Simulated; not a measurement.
# Re, B3LYP: a self-consistent calculation at fixed positions

Program: an electronic-structure code (development build), plane waves with its own PAW datasets. The system is an isolated atom, molecule or cluster in a periodic box.

## Input

Lengths are in Å, energies in eV and positions fractional. Keys for the starting density, mixing and convergence are left out.

```yaml
crystal:
  lattice:
    - [7.611168, 0.0, 0.0]
    - [0.0, 7.758547, 0.0]
    - [0.0, 0.0, 7.584376]
  atoms:
    - { symbol: Re, position: [0.5, 0.5, 0.5], spin: 5.0 }
kpoints:
  mp_grid: { grid: [1, 1, 1], shift: [0, 0, 0] }
magnetization:
  spin_polarized: true
scf:
  occupations: { method: gaussian, width: 0.1879 }
hamiltonian:
  pseudopotentials: { kind: paw }
  xc: b3lyp
basis:
  ecutwfc: 420
```

## Result

- Free energy: -10874.5257 eV per cell, -10874.5257 eV per atom (its zero depends on the PAW datasets)
- Valence electrons: 15
- k-points at the start of the run: 1
- Spin: collinear
- Total spin moment of the cell: about 5.0 μB

Electrons near each atom are the smooth valence density's integral over a sphere (radii in Å: Re 1.40). The spheres may overlap, only waves up to 11 Å⁻¹ are summed, and the values aren't ionic charges. The spin moments are the program's own, from other spheres that don't overlap.

| Atom | Electrons | Spin moment, μB |
|---|---|---|
| Re 1 | 12.91 | 5.01 |

Long-wave Fourier components of the smooth valence density, as its integral over the cell times exp(-iG·r), in electrons:

| h k l | d, Å | Re | Im |
|---|---|---|---|
| 0 1 0 | 7.758 | -13.4 | 0.00 |
| 1 0 0 | 7.611 | -13.4 | 0.00 |
| 0 0 1 | 7.584 | -13.4 | 0.00 |
| 1 1 0 | 5.433 | 12.1 | 0.00 |
| 1 -1 0 | 5.433 | 12.1 | 0.00 |
| 0 1 1 | 5.423 | 12.1 | 0.00 |
| 0 1 -1 | 5.423 | 12.1 | 0.00 |
| 1 0 1 | 5.372 | 12.0 | 0.00 |
| 1 0 -1 | 5.372 | 12.0 | 0.00 |
| 1 1 1 | 4.417 | -11.0 | 0.00 |
| 1 1 -1 | 4.417 | -11.0 | 0.00 |
| 1 -1 1 | 4.417 | -11.0 | 0.00 |
| 1 -1 -1 | 4.417 | -11.0 | 0.00 |
| 0 2 0 | 3.879 | 10.1 | 0.00 |

This state isn't known to be the ground state.
